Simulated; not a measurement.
# Cu2SnHo, PBE: a self-consistent calculation at fixed positions

Program: an electronic-structure code (development build), plane waves with its own PAW datasets. The cell is a known structure type with other elements put in, then strained and with its atoms displaced. It was generated, and needn't be a real material.

## Input

Lengths are in Å, energies in eV and positions fractional. Keys for the starting density, mixing and convergence are left out.

```yaml
crystal:
  lattice:
    - [-0.134955, 3.277119, 3.355792]
    - [3.067709, -0.050707, 3.271544]
    - [3.174319, 3.299481, -0.157317]
  atoms:
    - { symbol: Cu, position: [0.277307, 0.21812, 0.242084] }
    - { symbol: Cu, position: [0.793228, 0.732259, 0.735626] }
    - { symbol: Sn, position: [0.996196, 0.003204, 0.012329] }
    - { symbol: Ho, position: [0.489195, 0.4765, 0.525927] }
kpoints:
  mp_grid: { grid: [5, 5, 5], shift: [0.5, 0.0, 0.5] }
magnetization:
  spin_polarized: false
scf:
  occupations: { method: fermi_dirac }
  lower_state_search: "off"
hamiltonian:
  pseudopotentials: { kind: paw }
  xc: pbe
basis:
  ecutwfc: 420
```

## Result

- Free energy: -30592.6791 eV per cell, -7648.1698 eV per atom (its zero depends on the PAW datasets)
- Energy extrapolated to zero smearing: -30592.3322 eV per cell
- Valence electrons: 73
- k-points at the start of the run: 63
- Spin: not polarised

Electrons near each atom are the smooth valence density's integral over a sphere (radii in Å: Cu 1.40, Sn 1.40, Ho 1.40). The spheres may overlap, only waves up to 11 Å⁻¹ are summed, and the values aren't ionic charges.

| Atom | Electrons |
|---|---|
| Cu 1 | 18.55 |
| Cu 2 | 18.56 |
| Sn 3 | 12.36 |
| Ho 4 | 19.10 |

Long-wave Fourier components of the smooth valence density, as its integral over the cell times exp(-iG·r), in electrons:

| h k l | d, Å | Re | Im |
|---|---|---|---|
| 0 0 1 | 3.912 | -6.40 | 1.77 |
| 1 0 0 | 3.881 | -4.31 | -1.20 |
| 0 1 0 | 3.747 | -4.28 | -2.26 |
| 1 1 1 | 3.672 | -8.15 | -1.52 |
| 1 1 0 | 3.385 | -7.12 | 5.20 |
| 1 0 1 | 3.313 | -6.79 | 2.75 |
| 0 1 1 | 3.182 | -6.52 | -7.77 |
| 1 0 -1 | 2.408 | 42.3 | -4.18 |
| 0 1 -1 | 2.394 | 42.9 | 6.04 |
| 2 1 1 | 2.342 | 42.0 | -4.43 |
| 1 -1 0 | 2.306 | 40.5 | -9.89 |
| 1 1 2 | 2.284 | 41.7 | -0.26 |
| 1 2 1 | 2.238 | 40.5 | 5.46 |
| 1 1 -1 | 2.080 | -1.05 | -3.58 |

This state isn't known to be the ground state.
